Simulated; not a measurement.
# Ti2In, a composed functional: a self-consistent calculation at fixed positions

Program: an electronic-structure code (development build), plane waves with its own PAW datasets. The cell is a known structure type with other elements put in, at an estimated volume. It was generated, and needn't be a real material.

## Input

Lengths are in Å, energies in eV and positions fractional. Keys for the starting density, mixing and convergence are left out.

```yaml
crystal:
  lattice:
    - [0.0, 2.866238, 0.0]
    - [2.866238, 0.0, 0.0]
    - [1.433119, 1.433119, -6.712899]
  atoms:
    - { symbol: Ti, position: [0.324, 0.324, 0.352] }
    - { symbol: Ti, position: [0.676, 0.676, 0.648] }
    - { symbol: In, position: [0.0, 0.0, 0.0] }
kpoints:
  mp_grid: { grid: [6, 6, 3], shift: [0.0, 0.0, 0.0] }
magnetization:
  spin_polarized: false
scf:
  occupations: { method: fermi_dirac, width: 0.0182 }
  lower_state_search: "off"
hamiltonian:
  pseudopotentials: { kind: paw }
  xc: { exchange: { b88: 0.38, rpbe: 0.62 }, correlation: lyp }
basis:
  ecutwfc: 420
```

## Result

- Free energy: -10617.3991 eV per cell, -3539.1330 eV per atom (its zero depends on the PAW datasets)
- Energy extrapolated to zero smearing: -10617.3977 eV per cell
- Valence electrons: 37
- k-points at the start of the run: 34
- Spin: not polarised

Electrons near each atom are the smooth valence density's integral over a sphere (radii in Å: Ti 1.40, In 1.40). The spheres may overlap, only waves up to 11 Å⁻¹ are summed, and the values aren't ionic charges.

| Atom | Electrons |
|---|---|
| Ti 1 | 10.93 |
| Ti 2 | 10.93 |
| In 3 | 11.72 |

Long-wave Fourier components of the smooth valence density, as its integral over the cell times exp(-iG·r), in electrons:

| h k l | d, Å | Re | Im |
|---|---|---|---|
| 0 0 1 | 6.713 | -1.37 | 0.00 |
| 0 0 2 | 3.356 | 3.94 | 0.00 |
| 0 1 0 | 2.803 | 0.99 | 0.00 |
| 0 1 1 | 2.803 | 0.99 | 0.00 |
| 1 0 0 | 2.803 | 0.99 | 0.00 |
| 1 0 1 | 2.803 | 0.99 | 0.00 |
| 0 1 2 | 2.414 | 17.8 | 0.00 |
| 0 1 -1 | 2.414 | 17.8 | 0.00 |
| 1 0 2 | 2.414 | 17.8 | 0.00 |
| 1 0 -1 | 2.414 | 17.8 | 0.00 |
| 0 0 3 | 2.238 | 15.8 | 0.00 |
| 1 1 1 | 2.027 | 14.6 | 0.00 |
| 1 -1 0 | 2.027 | 14.6 | 0.00 |
| 0 1 3 | 1.960 | -2.32 | 0.00 |

This state isn't known to be the ground state.
